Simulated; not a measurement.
# I8Ti2, r2SCAN: a self-consistent calculation at fixed positions

Program: an electronic-structure code (development build), plane waves with its own PAW datasets. The cell is strained, with displaced atoms. It was generated, and needn't be a real material.

## Input

Lengths are in Å, energies in eV and positions fractional. Keys for the starting density, mixing and convergence are left out.

```yaml
crystal:
  lattice:
    - [6.561492, 3.893664, 0.130623]
    - [6.619602, -3.988784, 0.05927]
    - [-0.020939, -0.061164, -6.910194]
  atoms:
    - { symbol: I, position: [0.259658, 0.996183, 0.600265] }
    - { symbol: I, position: [0.009538, 0.739839, 0.899659] }
    - { symbol: I, position: [0.741084, 0.004478, 0.40422] }
    - { symbol: I, position: [0.998249, 0.250335, 0.103342] }
    - { symbol: I, position: [0.500782, 0.265671, 0.922424] }
    - { symbol: I, position: [0.731596, 0.502262, 0.57816] }
    - { symbol: I, position: [0.504904, 0.734333, 0.074842] }
    - { symbol: I, position: [0.264022, 0.495325, 0.422618] }
    - { symbol: Ti, position: [0.335342, 0.663976, 0.746069] }
    - { symbol: Ti, position: [0.659644, 0.340548, 0.249501] }
kpoints:
  mp_grid: { grid: [3, 3, 3], shift: [0.5, 0.5, 0.5] }
magnetization:
  spin_polarized: false
scf:
  occupations: { method: fermi_dirac }
  lower_state_search: "off"
hamiltonian:
  pseudopotentials: { kind: paw }
  xc: r2scan
basis:
  ecutwfc: 500
```

## Result

- Free energy: -65241.2989 eV per cell, -6524.1299 eV per atom (its zero depends on the PAW datasets)
- Energy extrapolated to zero smearing: -65241.2969 eV per cell
- Valence electrons: 160
- k-points at the start of the run: 14
- Spin: not polarised

Electrons near each atom are the smooth valence density's integral over a sphere (radii in Å: I 1.40, Ti 1.40). The spheres may overlap, only waves up to 11 Å⁻¹ are summed, and the values aren't ionic charges.

| Atom | Electrons |
|---|---|
| I 1 | 15.12 |
| I 2 | 15.13 |
| I 3 | 15.12 |
| I 4 | 15.12 |
| I 5 | 15.13 |
| I 6 | 15.13 |
| I 7 | 15.13 |
| I 8 | 15.13 |
| Ti 9 | 10.79 |
| Ti 10 | 10.75 |

Long-wave Fourier components of the smooth valence density, as its integral over the cell times exp(-iG·r), in electrons:

| h k l | d, Å | Re | Im |
|---|---|---|---|
| 0 0 1 | 6.908 | -0.52 | 0.41 |
| 0 1 0 | 6.808 | -15.0 | -0.17 |
| 1 0 0 | 6.720 | -15.8 | -0.40 |
| 1 1 0 | 6.590 | 25.0 | 0.04 |
| 1 0 -1 | 4.877 | -18.3 | 0.37 |
| 0 1 1 | 4.865 | -21.8 | 0.20 |
| 0 1 -1 | 4.833 | 19.2 | 0.28 |
| 1 1 -1 | 4.811 | 1.04 | -0.64 |
| 1 0 1 | 4.759 | 21.2 | -0.46 |
| 1 1 1 | 4.727 | 0.36 | 0.04 |
| 1 -1 0 | 3.940 | -5.84 | -0.15 |
| 1 2 0 | 3.861 | -10.8 | -1.24 |
| 2 1 0 | 3.813 | -9.79 | 0.88 |
| 0 0 2 | 3.454 | 23.7 | -0.61 |

This state isn't known to be the ground state.
